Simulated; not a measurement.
# CrRh2Se4, PBE with spin-orbit coupling: a self-consistent calculation at fixed positions

Program: an electronic-structure code (development build), plane waves with its own PAW datasets. The cell is a known structure type with other elements put in, at an estimated volume. It was generated, and needn't be a real material.

## Input

Lengths are in Å, energies in eV and positions fractional. Keys for the starting density, mixing and convergence are left out.

```yaml
crystal:
  lattice:
    - [0.0, 3.691364, 0.0]
    - [6.35486, 0.0, 0.0]
    - [-2.963055, 1.845682, -5.48061]
  atoms:
    - { symbol: Cr, position: [0.0, 0.0, 0.0], spin: 3, spin_axis: [-0.456, 0.28404, -0.84344] }
    - { symbol: Rh, position: [0.266, 0.712, 0.468], spin: -1, spin_axis: [-0.456, 0.28404, -0.84344] }
    - { symbol: Rh, position: [0.734, 0.288, 0.532], spin: 1, spin_axis: [-0.456, 0.28404, -0.84344] }
    - { symbol: Se, position: [0.366, 0.981, 0.268] }
    - { symbol: Se, position: [0.634, 0.019, 0.732] }
    - { symbol: Se, position: [0.882, 0.455, 0.236] }
    - { symbol: Se, position: [0.118, 0.545, 0.764] }
kpoints:
  mp_grid: { grid: [5, 3, 4], shift: [0.5, 0.5, 0.5] }
magnetization:
  noncollinear: true
  spin_orbit: true
scf:
  occupations: { method: fermi_dirac }
hamiltonian:
  pseudopotentials: { kind: paw_fr }
  xc: pbe
basis:
  ecutwfc: 420
```

## Result

- Free energy: -38066.8808 eV per cell, -5438.1258 eV per atom (its zero depends on the PAW datasets)
- Energy extrapolated to zero smearing: -38066.8163 eV per cell
- Valence electrons: 112
- k-points at the start of the run: 60
- Spin: spinor wavefunctions
- Total spin moment of the cell: about (-2.9, 0.7, -0.3) μB

Electrons near each atom are the smooth valence density's integral over a sphere (radii in Å: Cr 1.40, Rh 1.40, Se 1.40). The spheres may overlap, only waves up to 11 Å⁻¹ are summed, and the values aren't ionic charges. The spin moments are the program's own, under a smooth weight round each atom that overlaps its neighbours', so an atom can show some of a neighbour's spin and they needn't add up to the total.

| Atom | Electrons | Spin moment (x, y, z), μB |
|---|---|---|
| Cr 1 | 13.39 | -2.45, 0.60, -0.26 |
| Rh 2 | 16.41 | -0.05, 0.01, -0.01 |
| Rh 3 | 16.41 | -0.05, 0.01, -0.01 |
| Se 4 | 15.15 | 0.00, 0.00, 0.00 |
| Se 5 | 15.15 | 0.00, 0.00, 0.00 |
| Se 6 | 15.17 | 0.00, 0.00, 0.00 |
| Se 7 | 15.17 | 0.00, 0.00, 0.00 |

Long-wave Fourier components of the smooth valence density, as its integral over the cell times exp(-iG·r), in electrons:

| h k l | d, Å | Re | Im |
|---|---|---|---|
| 0 1 0 | 5.590 | 6.17 | 0.00 |
| 0 0 1 | 5.481 | -17.2 | 0.00 |
| 0 1 -1 | 5.404 | 12.2 | 0.00 |
| 1 0 0 | 3.498 | 9.50 | 0.00 |
| 1 0 1 | 3.498 | 9.50 | 0.00 |
| 0 1 1 | 3.222 | 11.4 | 0.00 |
| 1 1 0 | 3.191 | 7.39 | 0.00 |
| 1 -1 1 | 3.191 | 7.39 | 0.00 |
| 0 2 -1 | 3.175 | 13.2 | 0.00 |
| 0 1 -2 | 3.115 | 14.3 | 0.00 |
| 0 2 0 | 2.795 | 28.6 | 0.00 |
| 1 1 1 | 2.782 | -43.9 | 0.00 |
| 1 -1 0 | 2.782 | -43.9 | 0.00 |
| 0 0 2 | 2.740 | -13.0 | 0.00 |

This state isn't known to be the ground state.
